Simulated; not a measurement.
# TaCuN2, a composed functional: a self-consistent calculation at fixed positions

Program: an electronic-structure code (development build), plane waves with its own PAW datasets. The cell is strained, with displaced atoms. It was generated, and needn't be a real material.

## Input

Lengths are in Å, energies in eV and positions fractional. Keys for the starting density, mixing and convergence are left out.

```yaml
crystal:
  lattice:
    - [3.163262, -0.017378, -0.020402]
    - [-1.59668, 2.824786, -0.020808]
    - [-0.027782, -1.943761, 5.995788]
  atoms:
    - { symbol: Ta, position: [0.513028, 0.992918, 0.485808] }
    - { symbol: Cu, position: [0.03351, 0.053145, 0.005179], spin: 1.0 }
    - { symbol: "N", position: [0.15269, 0.309071, 0.339038] }
    - { symbol: "N", position: [0.860127, 0.709963, 0.636123] }
kpoints:
  mp_grid: { grid: [4, 4, 2], shift: [0, 0, 0] }
magnetization:
  spin_polarized: true
scf:
  occupations: { method: gaussian, width: 0.0207 }
hamiltonian:
  pseudopotentials: { kind: paw }
  xc:
    exchange: pbe
    correlation: pbe
    exx: [{ coeff: 0.228, omega: 0.521 }, { coeff: 0.124 }]
basis:
  ecutwfc: 420
```

## Result

The hybrid ran on the mesh above. Its free energy and density were then corrected to a 7×7×3 mesh, by adding the change that a PBE run showed between the two meshes.

- Free energy: -17324.1455 eV per cell, -4331.0364 eV per atom (its zero depends on the PAW datasets)
- Valence electrons: 42
- k-points at the start of the run: 20
- Spin: collinear, with every site's spin moment under 0.01 μB

Electrons near each atom are the smooth valence density's integral over a sphere (radii in Å: Ta 1.40, Cu 1.40, N 1.02). The spheres may overlap, only waves up to 11 Å⁻¹ are summed, and the values aren't ionic charges.

| Atom | Electrons |
|---|---|
| Ta 1 | 11.90 |
| Cu 2 | 18.36 |
| N 3 | 5.20 |
| N 4 | 5.11 |

Long-wave Fourier components of the smooth valence density, as its integral over the cell times exp(-iG·r), in electrons:

| h k l | d, Å | Re | Im |
|---|---|---|---|
| 0 0 1 | 5.974 | 1.60 | -1.92 |
| 0 0 2 | 2.987 | 18.8 | -0.14 |
| 0 1 -1 | 2.791 | 13.8 | -4.79 |
| 1 -1 0 | 2.738 | 11.9 | 2.54 |
| 1 0 0 | 2.704 | 11.8 | -2.60 |
| 0 1 0 | 2.669 | 16.6 | -4.16 |
| 1 -1 1 | 2.647 | 21.2 | 1.22 |
| 1 0 -1 | 2.641 | 20.6 | -3.55 |
| 0 1 -2 | 2.408 | 12.9 | -3.09 |
| 1 -1 -1 | 2.357 | 11.8 | 1.32 |
| 1 0 1 | 2.318 | 11.6 | -3.25 |
| 1 0 -2 | 2.203 | 3.54 | 0.22 |
| 1 -1 2 | 2.192 | 3.44 | -0.35 |
| 0 1 1 | 2.191 | 4.62 | -4.99 |

This state isn't known to be the ground state.
